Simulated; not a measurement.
# Cs2PdC2, LDA: a self-consistent calculation at fixed positions

Program: an electronic-structure code (development build), plane waves with its own PAW datasets. The cell is disordered. It was generated, and needn't be a real material.

## Input

Lengths are in Å, energies in eV and positions fractional. Keys for the starting density, mixing and convergence are left out.

```yaml
crystal:
  lattice:
    - [5.247524, 1.196728, -1.053349]
    - [-1.122994, 5.011705, -0.310406]
    - [-0.121348, 1.076012, 5.314291]
  atoms:
    - { symbol: Cs, position: [0.119502, 0.345137, 0.68348] }
    - { symbol: Cs, position: [0.584166, 0.874577, 0.474901] }
    - { symbol: Pd, position: [0.626903, 0.47092, 0.067506] }
    - { symbol: C, position: [0.169513, 0.626664, 0.125135] }
    - { symbol: C, position: [0.579724, 0.062761, 0.947597] }
kpoints:
  mp_grid: { grid: [4, 4, 4], shift: [0.5, 0.5, 0.5] }
magnetization:
  spin_polarized: false
scf:
  occupations: { method: fermi_dirac }
  lower_state_search: "off"
hamiltonian:
  pseudopotentials: { kind: paw }
  xc: lda
basis:
  ecutwfc: 420
```

## Result

- Free energy: -18329.0491 eV per cell, -3665.8098 eV per atom (its zero depends on the PAW datasets)
- Energy extrapolated to zero smearing: -18328.9345 eV per cell
- Valence electrons: 44
- k-points at the start of the run: 32
- Spin: not polarised

Electrons near each atom are the smooth valence density's integral over a sphere (radii in Å: Cs 1.40, Pd 1.40, C 1.06). The spheres may overlap, only waves up to 11 Å⁻¹ are summed, and the values aren't ionic charges.

| Atom | Electrons |
|---|---|
| Cs 1 | 6.69 |
| Cs 2 | 6.70 |
| Pd 3 | 16.98 |
| C 4 | 3.02 |
| C 5 | 3.13 |

Long-wave Fourier components of the smooth valence density, as its integral over the cell times exp(-iG·r), in electrons:

| h k l | d, Å | Re | Im |
|---|---|---|---|
| 1 0 0 | 5.404 | -13.1 | 8.72 |
| 0 0 1 | 5.293 | 11.4 | -3.14 |
| 0 1 0 | 5.091 | -13.5 | -2.40 |
| 1 0 -1 | 4.151 | -13.0 | 1.60 |
| 0 1 1 | 3.965 | -8.65 | 1.51 |
| 1 1 0 | 3.781 | 1.64 | -5.00 |
| 1 -1 0 | 3.635 | 1.63 | -1.88 |
| 1 0 1 | 3.495 | -2.85 | 12.2 |
| 0 1 -1 | 3.431 | -16.1 | -7.97 |
| 1 -1 -1 | 3.355 | 9.72 | -12.5 |
| 1 1 -1 | 3.095 | 13.6 | 5.42 |
| 1 1 1 | 3.058 | 10.8 | -9.18 |
| 1 -1 1 | 2.732 | -2.40 | -12.2 |
| 2 0 0 | 2.702 | 1.17 | -18.1 |

This state isn't known to be the ground state.
